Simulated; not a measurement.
# Si2Na2As4K4, PBEsol with spin-orbit coupling: a self-consistent calculation at fixed positions

Program: an electronic-structure code (development build), plane waves with its own PAW datasets. The cell is a known structure type with other elements put in, then strained and with its atoms displaced. It was generated, and needn't be a real material.

## Input

Lengths are in Å, energies in eV and positions fractional. Keys for the starting density, mixing and convergence are left out.

```yaml
crystal:
  lattice:
    - [0.058127, -0.000559, 6.555709]
    - [6.672117, -0.014245, 0.059537]
    - [3.291329, 7.464012, -3.248715]
  atoms:
    - { symbol: Si, position: [0.767927, 0.486013, 0.013748] }
    - { symbol: Si, position: [0.256248, 0.520915, 0.001182] }
    - { symbol: Na, position: [0.263973, 0.998276, 0.029599] }
    - { symbol: Na, position: [0.748287, 0.989996, 0.008241] }
    - { symbol: As, position: [0.573595, 0.596775, 0.188911] }
    - { symbol: As, position: [0.397245, 0.391305, 0.81615] }
    - { symbol: As, position: [0.897959, 0.803273, 0.806218] }
    - { symbol: As, position: [0.081854, 0.206565, 0.187394] }
    - { symbol: K, position: [0.806195, 0.420651, 0.627794] }
    - { symbol: K, position: [0.175024, 0.576485, 0.355408] }
    - { symbol: K, position: [0.687478, 0.07766, 0.356888] }
    - { symbol: K, position: [0.315329, 0.937537, 0.661759] }
kpoints:
  mp_grid: { grid: [3, 3, 3], shift: [0.0, 0.5, 0.0] }
magnetization:
  noncollinear: true
  spin_orbit: true
scf:
  occupations: { method: fermi_dirac }
hamiltonian:
  pseudopotentials: { kind: paw_fr }
  xc: pbesol
basis:
  ecutwfc: 420
```

## Result

- Free energy: -29515.2181 eV per cell, -2459.6015 eV per atom (its zero depends on the PAW datasets)
- Energy extrapolated to zero smearing: -29515.1640 eV per cell
- Valence electrons: 122
- k-points at the start of the run: 14
- Spin: spinor wavefunctions, with every site's spin moment under 0.01 μB

Electrons near each atom are the smooth valence density's integral over a sphere (radii in Å: Si 1.40, Na 1.40, As 1.40, K 1.40). The spheres may overlap, only waves up to 11 Å⁻¹ are summed, and the values aren't ionic charges.

| Atom | Electrons |
|---|---|
| Si 1 | 3.19 |
| Si 2 | 3.25 |
| Na 3 | 8.38 |
| Na 4 | 8.35 |
| As 5 | 14.17 |
| As 6 | 14.02 |
| As 7 | 14.02 |
| As 8 | 14.12 |
| K 9 | 7.84 |
| K 10 | 7.85 |
| K 11 | 7.86 |
| K 12 | 7.84 |

Long-wave Fourier components of the smooth valence density, as its integral over the cell times exp(-iG·r), in electrons:

| h k l | d, Å | Re | Im |
|---|---|---|---|
| 0 0 1 | 7.471 | 24.8 | -2.23 |
| 0 1 0 | 6.101 | -2.75 | -1.11 |
| 0 1 1 | 6.082 | -3.19 | 1.67 |
| 1 0 -1 | 6.003 | -1.12 | -1.74 |
| 1 0 0 | 6.002 | -0.74 | -0.26 |
| 1 1 0 | 4.718 | 3.03 | 0.94 |
| 1 -1 -1 | 4.635 | -0.95 | -0.17 |
| 0 1 -1 | 3.999 | 14.8 | -0.30 |
| 1 1 -1 | 3.994 | 22.3 | 3.46 |
| 1 1 1 | 3.983 | -24.0 | -3.02 |
| 0 1 2 | 3.983 | 10.6 | -3.17 |
| 1 0 -2 | 3.966 | 0.74 | 2.64 |
| 1 0 1 | 3.966 | -2.21 | -1.99 |
| 1 -1 0 | 3.943 | 22.0 | 2.22 |

This state isn't known to be the ground state.
